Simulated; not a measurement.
# B3Pd9Yb3, a composed functional: a self-consistent calculation at fixed positions

Program: an electronic-structure code (development build), plane waves with its own PAW datasets. The cell is a known structure type with other elements put in, then strained and with its atoms displaced. It was generated, and needn't be a real material.

## Input

Lengths are in Å, energies in eV and positions fractional. Keys for the starting density, mixing and convergence are left out.

```yaml
crystal:
  lattice:
    - [4.955678, 8.581203, -0.000733]
    - [-4.954984, 8.580802, -0.000507]
    - [-6.8e-05, -0.000215, 2.970021]
  atoms:
    - { symbol: B, position: [0.007869, 0.997152, 0.466976] }
    - { symbol: B, position: [0.315734, 0.31778, 0.064944] }
    - { symbol: B, position: [0.642141, 0.675828, 0.99508] }
    - { symbol: Pd, position: [0.513589, 0.3278, 0.45674] }
    - { symbol: Pd, position: [0.288503, 0.185045, 0.431339] }
    - { symbol: Pd, position: [0.162342, 0.517735, 0.518715] }
    - { symbol: Pd, position: [0.856165, 0.686348, 0.512171] }
    - { symbol: Pd, position: [0.484462, 0.830786, 0.568686] }
    - { symbol: Pd, position: [0.679182, 0.475612, 0.455758] }
    - { symbol: Yb, position: [0.316581, 0.661597, 0.0433] }
    - { symbol: Yb, position: [0.695413, 0.994755, 0.01964] }
    - { symbol: Yb, position: [0.001582, 0.321688, 0.080248] }
    - { symbol: Pd, position: [0.816633, 0.225843, 0.009521] }
    - { symbol: Pd, position: [0.171034, 0.987479, 0.075725] }
    - { symbol: Pd, position: [0.018799, 0.790498, 0.9522] }
kpoints:
  mp_grid: { grid: [2, 2, 6], shift: [0.0, 0.0, 0.5] }
magnetization:
  spin_polarized: false
scf:
  occupations: { method: fermi_dirac }
  lower_state_search: "off"
hamiltonian:
  pseudopotentials: { kind: paw }
  xc: { exchange: { rpbe: 0.28, b88: 0.72 }, correlation: lyp }
basis:
  ecutwfc: 420
```

## Result

- Free energy: -104771.7886 eV per cell, -6984.7859 eV per atom (its zero depends on the PAW datasets)
- Energy extrapolated to zero smearing: -104771.5948 eV per cell
- Valence electrons: 243
- k-points at the start of the run: 12
- Spin: not polarised

Electrons near each atom are the smooth valence density's integral over a sphere (radii in Å: B 1.15, Pd 1.40, Yb 1.40). The spheres may overlap, only waves up to 11 Å⁻¹ are summed, and the values aren't ionic charges.

| Atom | Electrons |
|---|---|
| B 1 | 2.64 |
| B 2 | 3.00 |
| B 3 | 2.65 |
| Pd 4 | 17.23 |
| Pd 5 | 17.59 |
| Pd 6 | 17.42 |
| Pd 7 | 17.27 |
| Pd 8 | 17.37 |
| Pd 9 | 17.40 |
| Yb 10 | 22.24 |
| Yb 11 | 22.11 |
| Yb 12 | 22.33 |
| Pd 13 | 17.43 |
| Pd 14 | 17.48 |
| Pd 15 | 17.44 |

Long-wave Fourier components of the smooth valence density, as its integral over the cell times exp(-iG·r), in electrons:

| h k l | d, Å | Re | Im |
|---|---|---|---|
| 1 0 0 | 8.583 | 11.8 | -3.99 |
| 0 1 0 | 8.582 | -8.33 | -0.20 |
| 1 1 0 | 8.581 | 7.32 | 2.11 |
| 1 -1 0 | 4.955 | -12.5 | 7.62 |
| 2 1 0 | 4.955 | -13.9 | -3.78 |
| 1 2 0 | 4.954 | -26.9 | 1.85 |
| 2 0 0 | 4.291 | -15.3 | -6.67 |
| 0 2 0 | 4.291 | -21.8 | 8.62 |
| 2 2 0 | 4.290 | -15.1 | -7.35 |
| 2 -1 0 | 3.244 | -1.57 | -8.86 |
| 1 -2 0 | 3.244 | 5.25 | 6.89 |
| 3 1 0 | 3.244 | 0.40 | -10.7 |
| 1 3 0 | 3.244 | 15.5 | 7.65 |
| 3 2 0 | 3.244 | 18.4 | -21.5 |

This state isn't known to be the ground state.
